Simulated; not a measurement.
# CaS, PBE: a self-consistent calculation at fixed positions

Program: an electronic-structure code (development build), plane waves with its own PAW datasets. The cell is a known structure type with other elements put in, at an estimated volume. It was generated, and needn't be a real material.

## Input

Lengths are in Å, energies in eV and positions fractional. Keys for the starting density, mixing and convergence are left out.

```yaml
crystal:
  lattice:
    - [0.0, 2.88124, 2.88124]
    - [2.88124, 0.0, 2.88124]
    - [2.88124, 2.88124, 0.0]
  atoms:
    - { symbol: Ca, position: [0.0, 0.0, 0.0] }
    - { symbol: S, position: [0.5, 0.5, 0.5] }
kpoints:
  mp_grid: { grid: [5, 5, 5], shift: [0.0, 0.0, 0.0] }
magnetization:
  spin_polarized: false
scf:
  occupations: { method: gaussian, width: 0.0526 }
  lower_state_search: "off"
hamiltonian:
  pseudopotentials: { kind: paw }
  xc: pbe
basis:
  ecutwfc: 420
```

## Result

- Free energy: -2723.2543 eV per cell, -1361.6272 eV per atom (its zero depends on the PAW datasets)
- Energy extrapolated to zero smearing: -2723.2543 eV per cell
- Valence electrons: 16
- k-points at the start of the run: 10
- Spin: not polarised

Electrons near each atom are the smooth valence density's integral over a sphere (radii in Å: Ca 1.40, S 1.32). The spheres may overlap, only waves up to 11 Å⁻¹ are summed, and the values aren't ionic charges.

| Atom | Electrons |
|---|---|
| Ca 1 | 8.42 |
| S 2 | 5.38 |

Long-wave Fourier components of the smooth valence density, as its integral over the cell times exp(-iG·r), in electrons:

| h k l | d, Å | Re | Im |
|---|---|---|---|
| 0 1 0 | 3.327 | 2.89 | 0.00 |
| 1 0 0 | 3.327 | 2.89 | 0.00 |
| 0 0 1 | 3.327 | 2.89 | 0.00 |
| 1 1 1 | 3.327 | 2.89 | 0.00 |
| 0 1 1 | 2.881 | 7.93 | 0.00 |
| 1 0 1 | 2.881 | 7.93 | 0.00 |
| 1 1 0 | 2.881 | 7.93 | 0.00 |
| 0 1 -1 | 2.037 | 4.52 | 0.00 |
| 1 0 -1 | 2.037 | 4.52 | 0.00 |
| 1 1 2 | 2.037 | 4.52 | 0.00 |
| 1 2 1 | 2.037 | 4.52 | 0.00 |
| 1 -1 0 | 2.037 | 4.52 | 0.00 |
| 2 1 1 | 2.037 | 4.52 | 0.00 |
| 0 2 1 | 1.738 | 2.56 | 0.00 |

This state isn't known to be the ground state.
